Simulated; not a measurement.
# Bi2O9PbNb2, revPBE: a self-consistent calculation at fixed positions

Program: an electronic-structure code (development build), plane waves with its own PAW datasets. The cell is strained, with displaced atoms. It was generated, and needn't be a real material.

## Input

Lengths are in Å, energies in eV and positions fractional. Keys for the starting density, mixing and convergence are left out.

```yaml
crystal:
  lattice:
    - [-2.679098, 2.698656, 0.069622]
    - [2.905175, 0.548622, 12.984616]
    - [2.822205, 2.841477, 0.136104]
  atoms:
    - { symbol: Bi, position: [0.207331, 0.406224, 0.785159] }
    - { symbol: Bi, position: [0.79912, 0.596862, 0.198252] }
    - { symbol: O, position: [0.251332, 0.500401, 0.246882] }
    - { symbol: O, position: [0.510505, 0.998855, 0.496361] }
    - { symbol: Pb, position: [0.990911, 0.997591, 0.006085] }
    - { symbol: O, position: [0.084476, 0.174566, 0.408943] }
    - { symbol: O, position: [0.412662, 0.824848, 0.081085] }
    - { symbol: Nb, position: [0.414784, 0.825268, 0.583502] }
    - { symbol: Nb, position: [0.59051, 0.176379, 0.421208] }
    - { symbol: O, position: [0.328166, 0.644504, 0.672079] }
    - { symbol: O, position: [0.677719, 0.353216, 0.323179] }
    - { symbol: O, position: [0.911041, 0.824398, 0.595319] }
    - { symbol: O, position: [0.588634, 0.17695, 0.909777] }
    - { symbol: O, position: [0.740636, 0.496382, 0.752735] }
kpoints:
  mp_grid: { grid: [5, 2, 5], shift: [0.5, 0.5, 0.5] }
magnetization:
  spin_polarized: false
scf:
  occupations: { method: fermi_dirac }
  lower_state_search: "off"
hamiltonian:
  pseudopotentials: { kind: paw }
  xc: revpbe
basis:
  ecutwfc: 420
```

## Result

- Free energy: -50966.0701 eV per cell, -3640.4336 eV per atom (its zero depends on the PAW datasets)
- Energy extrapolated to zero smearing: -50966.0465 eV per cell
- Valence electrons: 124
- k-points at the start of the run: 25
- Spin: not polarised

Electrons near each atom are the smooth valence density's integral over a sphere (radii in Å: Bi 1.40, O 0.95, Pb 1.40, Nb 1.40). The spheres may overlap, only waves up to 11 Å⁻¹ are summed, and the values aren't ionic charges.

| Atom | Electrons |
|---|---|
| Bi 1 | 12.64 |
| Bi 2 | 12.58 |
| O 3 | 5.67 |
| O 4 | 5.60 |
| Pb 5 | 11.74 |
| O 6 | 5.83 |
| O 7 | 5.72 |
| Nb 8 | 11.85 |
| Nb 9 | 11.85 |
| O 10 | 5.47 |
| O 11 | 5.48 |
| O 12 | 5.83 |
| O 13 | 5.71 |
| O 14 | 5.67 |

Long-wave Fourier components of the smooth valence density, as its integral over the cell times exp(-iG·r), in electrons:

| h k l | d, Å | Re | Im |
|---|---|---|---|
| 0 1 0 | 12.922 | -1.71 | 0.22 |
| 0 2 0 | 6.461 | 8.65 | 0.62 |
| 0 3 0 | 4.308 | -19.2 | 0.67 |
| 0 1 1 | 3.992 | -8.22 | 0.37 |
| 0 0 1 | 3.911 | -9.42 | 0.34 |
| 1 0 0 | 3.780 | -9.38 | 1.20 |
| 1 -1 0 | 3.741 | -8.16 | 1.05 |
| 0 2 1 | 3.725 | -0.03 | -0.53 |
| 0 1 -1 | 3.535 | 0.14 | 1.36 |
| 1 1 0 | 3.524 | 1.09 | 1.17 |
| 1 -2 0 | 3.433 | 0.18 | 0.30 |
| 0 3 1 | 3.272 | 26.6 | -0.58 |
| 0 4 0 | 3.231 | -8.42 | 1.36 |
| 1 2 0 | 3.115 | 24.7 | -0.38 |

This state isn't known to be the ground state.
